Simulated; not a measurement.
# F6I2Sn4, r2SCAN: a self-consistent calculation at fixed positions

Program: an electronic-structure code (development build), plane waves with its own PAW datasets. The cell matches entry 2106885 of the Crystallography Open Database, at 0.976 times its volume per atom.

## Input

Lengths are in Å, energies in eV and positions fractional. Keys for the starting density, mixing and convergence are left out.

```yaml
crystal:
  lattice:
    - [0.0, 4.336165, 0.0]
    - [6.697198, -2.168083, 0.0]
    - [0.0, 0.0, -9.265565]
  atoms:
    - { symbol: F, position: [0.2085, 0.417, 0.462] }
    - { symbol: F, position: [0.7915, 0.583, 0.962] }
    - { symbol: F, position: [0.2085, 0.417, 0.038] }
    - { symbol: F, position: [0.7915, 0.583, 0.538] }
    - { symbol: I, position: [0.0167, 0.0334, 0.75] }
    - { symbol: I, position: [0.9833, 0.9666, 0.25] }
    - { symbol: F, position: [0.2887, 0.5774, 0.75] }
    - { symbol: F, position: [0.7113, 0.4226, 0.25] }
    - { symbol: Sn, position: [0.362, 0.724, 0.5641] }
    - { symbol: Sn, position: [0.638, 0.276, 0.0641] }
    - { symbol: Sn, position: [0.362, 0.724, 0.9359] }
    - { symbol: Sn, position: [0.638, 0.276, 0.4359] }
kpoints:
  mp_grid: { grid: [4, 3, 2], shift: [0.0, 0.5, 0.5] }
magnetization:
  spin_polarized: false
scf:
  occupations: { method: fermi_dirac }
  lower_state_search: "off"
hamiltonian:
  pseudopotentials: { kind: paw }
  xc: r2scan
basis:
  ecutwfc: 500
```

## Result

- Free energy: -44074.2079 eV per cell, -3672.8507 eV per atom (its zero depends on the PAW datasets)
- Energy extrapolated to zero smearing: -44074.2079 eV per cell
- Valence electrons: 132
- k-points at the start of the run: 7
- Spin: not polarised

Electrons near each atom are the smooth valence density's integral over a sphere (radii in Å: F 0.96, I 1.40, Sn 1.40). The spheres may overlap, only waves up to 11 Å⁻¹ are summed, and the values aren't ionic charges.

| Atom | Electrons |
|---|---|
| F 1 | 6.73 |
| F 2 | 6.73 |
| F 3 | 6.73 |
| F 4 | 6.73 |
| I 5 | 15.10 |
| I 6 | 15.10 |
| F 7 | 6.82 |
| F 8 | 6.82 |
| Sn 9 | 12.12 |
| Sn 10 | 12.12 |
| Sn 11 | 12.12 |
| Sn 12 | 12.12 |

Long-wave Fourier components of the smooth valence density, as the integral over the cell of the density times exp(-iG·r), in electrons:

| h k l | d, Å | Re | Im |
|---|---|---|---|
| 0 1 0 | 6.697 | -13.1 | 0.00 |
| 0 1 1 | 5.428 | -20.6 | 0.00 |
| 0 1 -1 | 5.428 | 20.6 | 0.00 |
| 0 0 2 | 4.633 | 12.6 | 0.00 |
| 1 0 0 | 4.125 | 2.64 | 0.00 |
| 1 -1 0 | 4.125 | 2.64 | 0.00 |
| 0 1 2 | 3.810 | -35.7 | 0.00 |
| 0 1 -2 | 3.810 | -35.7 | 0.00 |
| 1 0 1 | 3.769 | 19.8 | 0.00 |
| 1 0 -1 | 3.769 | -19.8 | 0.00 |
| 1 -1 1 | 3.769 | -19.8 | 0.00 |
| 1 -1 -1 | 3.769 | 19.8 | 0.00 |
| 0 2 0 | 3.349 | 5.04 | 0.00 |
| 0 2 1 | 3.149 | 26.4 | 0.00 |

This state isn't known to be the ground state.
